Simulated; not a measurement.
# Ag6Te4Rb2, PBE: a self-consistent calculation at fixed positions

Program: an electronic-structure code (development build), plane waves with its own PAW datasets. The cell is strained, with displaced atoms. It was generated, and needn't be a real material.

## Input

Lengths are in Å, energies in eV and positions fractional. Keys for the starting density, mixing and convergence are left out.

```yaml
crystal:
  lattice:
    - [0.027466, 4.648374, -0.061155]
    - [8.730354, -2.271998, -0.014564]
    - [3.618515, 0.133051, -8.349264]
  atoms:
    - { symbol: Ag, position: [0.694186, 0.424364, 0.519939] }
    - { symbol: Ag, position: [0.311488, 0.616891, 0.438524] }
    - { symbol: Te, position: [0.4856, 0.013493, 0.764331] }
    - { symbol: Te, position: [0.441749, 0.930447, 0.238375] }
    - { symbol: Te, position: [0.193473, 0.408049, 0.297744] }
    - { symbol: Te, position: [0.805678, 0.592657, 0.737308] }
    - { symbol: Ag, position: [0.054533, 0.117463, 0.588045] }
    - { symbol: Ag, position: [0.960663, 0.876568, 0.426269] }
    - { symbol: Rb, position: [0.133037, 0.260973, 0.940867] }
    - { symbol: Rb, position: [0.848933, 0.755697, 0.035257] }
    - { symbol: Ag, position: [0.601282, 0.169222, 0.37031] }
    - { symbol: Ag, position: [0.397396, 0.82412, 0.64041] }
kpoints:
  mp_grid: { grid: [4, 3, 2], shift: [0.5, 0.0, 0.5] }
magnetization:
  spin_polarized: false
scf:
  occupations: { method: fermi_dirac }
  lower_state_search: "off"
hamiltonian:
  pseudopotentials: { kind: paw }
  xc: pbe
basis:
  ecutwfc: 420
```

## Result

- Free energy: -80001.1786 eV per cell, -6666.7649 eV per atom (its zero depends on the PAW datasets)
- Energy extrapolated to zero smearing: -80001.1781 eV per cell
- Valence electrons: 196
- k-points at the start of the run: 12
- Spin: not polarised

Electrons near each atom are the smooth valence density's integral over a sphere (radii in Å: Ag 1.40, Te 1.40, Rb 1.40). The spheres may overlap, only waves up to 11 Å⁻¹ are summed, and the values aren't ionic charges.

| Atom | Electrons |
|---|---|
| Ag 1 | 17.96 |
| Ag 2 | 18.15 |
| Te 3 | 14.33 |
| Te 4 | 14.22 |
| Te 5 | 14.13 |
| Te 6 | 14.10 |
| Ag 7 | 18.07 |
| Ag 8 | 18.07 |
| Rb 9 | 7.45 |
| Rb 10 | 7.48 |
| Ag 11 | 17.99 |
| Ag 12 | 18.25 |

Long-wave Fourier components of the smooth valence density, as its integral over the cell times exp(-iG·r), in electrons:

| h k l | d, Å | Re | Im |
|---|---|---|---|
| 0 0 1 | 8.328 | -77.3 | -0.53 |
| 0 1 0 | 8.005 | 16.6 | 9.69 |
| 0 1 1 | 7.463 | -8.89 | 3.71 |
| 0 1 -1 | 4.874 | 9.87 | -5.08 |
| 0 1 2 | 4.511 | -3.65 | -13.1 |
| 1 0 0 | 4.463 | -14.1 | -6.34 |
| 1 -1 0 | 4.462 | -17.2 | -2.50 |
| 0 2 1 | 4.356 | 9.48 | 4.89 |
| 1 0 1 | 4.181 | -6.86 | 4.06 |
| 0 0 2 | 4.164 | 1.95 | 12.3 |
| 1 -1 -1 | 4.083 | -7.60 | -1.73 |
| 0 2 0 | 4.003 | 12.3 | 4.69 |
| 1 -1 1 | 3.799 | 19.5 | 5.09 |
| 0 2 2 | 3.732 | -16.3 | -1.92 |

This state isn't known to be the ground state.
